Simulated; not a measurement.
# Hg2Lu2Er2, PBE: a self-consistent calculation at fixed positions

Program: an electronic-structure code (development build), plane waves with its own PAW datasets. The cell is disordered. It was generated, and needn't be a real material.

## Input

Lengths are in Å, energies in eV and positions fractional. Keys for the starting density, mixing and convergence are left out.

```yaml
crystal:
  lattice:
    - [4.712515, 0.451054, 0.011463]
    - [0.757405, 5.836824, -0.801015]
    - [-1.706826, -1.835868, 6.406348]
  atoms:
    - { symbol: Hg, position: [0.366652, 0.047077, 0.391078] }
    - { symbol: Hg, position: [0.315509, 0.502089, 0.048457] }
    - { symbol: Lu, position: [0.922457, 0.270052, 0.120664] }
    - { symbol: Er, position: [0.547321, 0.537164, 0.505012] }
    - { symbol: Er, position: [0.975098, 0.957555, 0.609224] }
    - { symbol: Lu, position: [0.720811, 0.772286, 0.033755] }
kpoints:
  mp_grid: { grid: [4, 4, 3], shift: [0.0, 0.5, 0.5] }
magnetization:
  spin_polarized: false
scf:
  occupations: { method: fermi_dirac }
  lower_state_search: "off"
hamiltonian:
  pseudopotentials: { kind: paw }
  xc: pbe
basis:
  ecutwfc: 420
```

## Result

- Free energy: -81263.2527 eV per cell, -13543.8755 eV per atom (its zero depends on the PAW datasets)
- Energy extrapolated to zero smearing: -81262.6734 eV per cell
- Valence electrons: 134
- k-points at the start of the run: 24
- Spin: not polarised

Electrons near each atom are the smooth valence density's integral over a sphere (radii in Å: Hg 1.40, Lu 1.40, Er 1.40). The spheres may overlap, only waves up to 11 Å⁻¹ are summed, and the values aren't ionic charges.

| Atom | Electrons |
|---|---|
| Hg 1 | 18.77 |
| Hg 2 | 18.81 |
| Lu 3 | 23.00 |
| Er 4 | 20.08 |
| Er 5 | 20.03 |
| Lu 6 | 22.92 |

Long-wave Fourier components of the smooth valence density, as its integral over the cell times exp(-iG·r), in electrons:

| h k l | d, Å | Re | Im |
|---|---|---|---|
| 0 0 1 | 6.118 | 6.78 | -23.6 |
| 0 1 0 | 5.352 | -0.63 | 4.47 |
| 0 1 -1 | 5.115 | -6.94 | -5.67 |
| 1 0 0 | 4.524 | -2.12 | 11.3 |
| 1 0 -1 | 4.046 | 17.2 | 7.08 |
| 1 1 -1 | 4.001 | -6.84 | -7.71 |
| 1 1 0 | 3.684 | 10.1 | -14.4 |
| 0 1 1 | 3.429 | -33.1 | 7.05 |
| 1 0 1 | 3.332 | 11.2 | 19.4 |
| 1 -1 0 | 3.264 | 36.7 | 17.9 |
| 0 1 -2 | 3.245 | -15.7 | 11.1 |
| 1 1 -2 | 3.090 | 0.07 | 27.0 |
| 0 0 2 | 3.059 | 47.2 | -34.6 |
| 1 -1 1 | 2.992 | -0.19 | 52.0 |

This state isn't known to be the ground state.
